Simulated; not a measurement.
# B4Os4, LDA with spin-orbit coupling: a self-consistent calculation at fixed positions

Program: an electronic-structure code (development build), plane waves with its own PAW datasets. The cell is a known structure type with other elements put in, at an estimated volume. It was generated, and needn't be a real material.

## Input

Lengths are in Å, energies in eV and positions fractional. Keys for the starting density, mixing and convergence are left out.

```yaml
crystal:
  lattice:
    - [4.23033548, 0.0, 0.0]
    - [0.0, 4.23033548, 0.0]
    - [0.0, 0.0, 4.23033548]
  atoms:
    - { symbol: B, position: [0.84, 0.84, 0.84] }
    - { symbol: B, position: [0.66, 0.16, 0.34] }
    - { symbol: B, position: [0.34, 0.66, 0.16] }
    - { symbol: B, position: [0.16, 0.34, 0.66] }
    - { symbol: Os, position: [0.14, 0.14, 0.14], spin: 2, spin_axis: [0.0, 0.0, 1.0] }
    - { symbol: Os, position: [0.36, 0.86, 0.64], spin: 2, spin_axis: [0.0, 0.0, 1.0] }
    - { symbol: Os, position: [0.64, 0.36, 0.86], spin: 2, spin_axis: [0.0, 0.0, 1.0] }
    - { symbol: Os, position: [0.86, 0.64, 0.36], spin: 2, spin_axis: [0.0, 0.0, 1.0] }
kpoints:
  mp_grid: { grid: [4, 4, 4], shift: [0.5, 0.5, 0.5] }
magnetization:
  noncollinear: true
  spin_orbit: true
scf:
  occupations: { method: gaussian, width: 0.0118 }
hamiltonian:
  pseudopotentials: { kind: paw_fr }
  xc: lda
basis:
  ecutwfc: 420
```

## Result

- Free energy: -45183.7915 eV per cell, -5647.9739 eV per atom (its zero depends on the PAW datasets)
- Energy extrapolated to zero smearing: -45183.7910 eV per cell
- Valence electrons: 76
- k-points at the start of the run: 16
- Spin: spinor wavefunctions, with every site's spin moment under 0.01 μB

Electrons near each atom are the smooth valence density's integral over a sphere (radii in Å: B 1.15, Os 1.40). The spheres may overlap, only waves up to 11 Å⁻¹ are summed, and the values aren't ionic charges.

| Atom | Electrons |
|---|---|
| B 1 | 3.25 |
| B 2 | 3.25 |
| B 3 | 3.25 |
| B 4 | 3.25 |
| Os 5 | 15.77 |
| Os 6 | 15.77 |
| Os 7 | 15.77 |
| Os 8 | 15.77 |

Long-wave Fourier components of the smooth valence density, as the integral over the cell of the density times exp(-iG·r), in electrons:

| h k l | d, Å | Re | Im |
|---|---|---|---|
| 0 1 1 | 2.991 | 0.00 | -15.4 |
| 0 1 -1 | 2.991 | 0.00 | -15.4 |
| 1 0 1 | 2.991 | 0.00 | -15.4 |
| 1 0 -1 | 2.991 | 0.00 | 15.4 |
| 1 1 0 | 2.991 | 0.00 | -15.4 |
| 1 -1 0 | 2.991 | 0.00 | -15.4 |
| 1 1 1 | 2.442 | 7.93 | 10.7 |
| 1 1 -1 | 2.442 | 7.93 | -10.7 |
| 1 -1 1 | 2.442 | 7.93 | -10.7 |
| 1 -1 -1 | 2.442 | 7.93 | 10.7 |
| 0 0 2 | 2.115 | -5.20 | 0.00 |
| 0 2 0 | 2.115 | -5.20 | 0.00 |
| 2 0 0 | 2.115 | -5.20 | 0.00 |
| 0 1 2 | 1.892 | 0.00 | -10.7 |

This state isn't known to be the ground state.
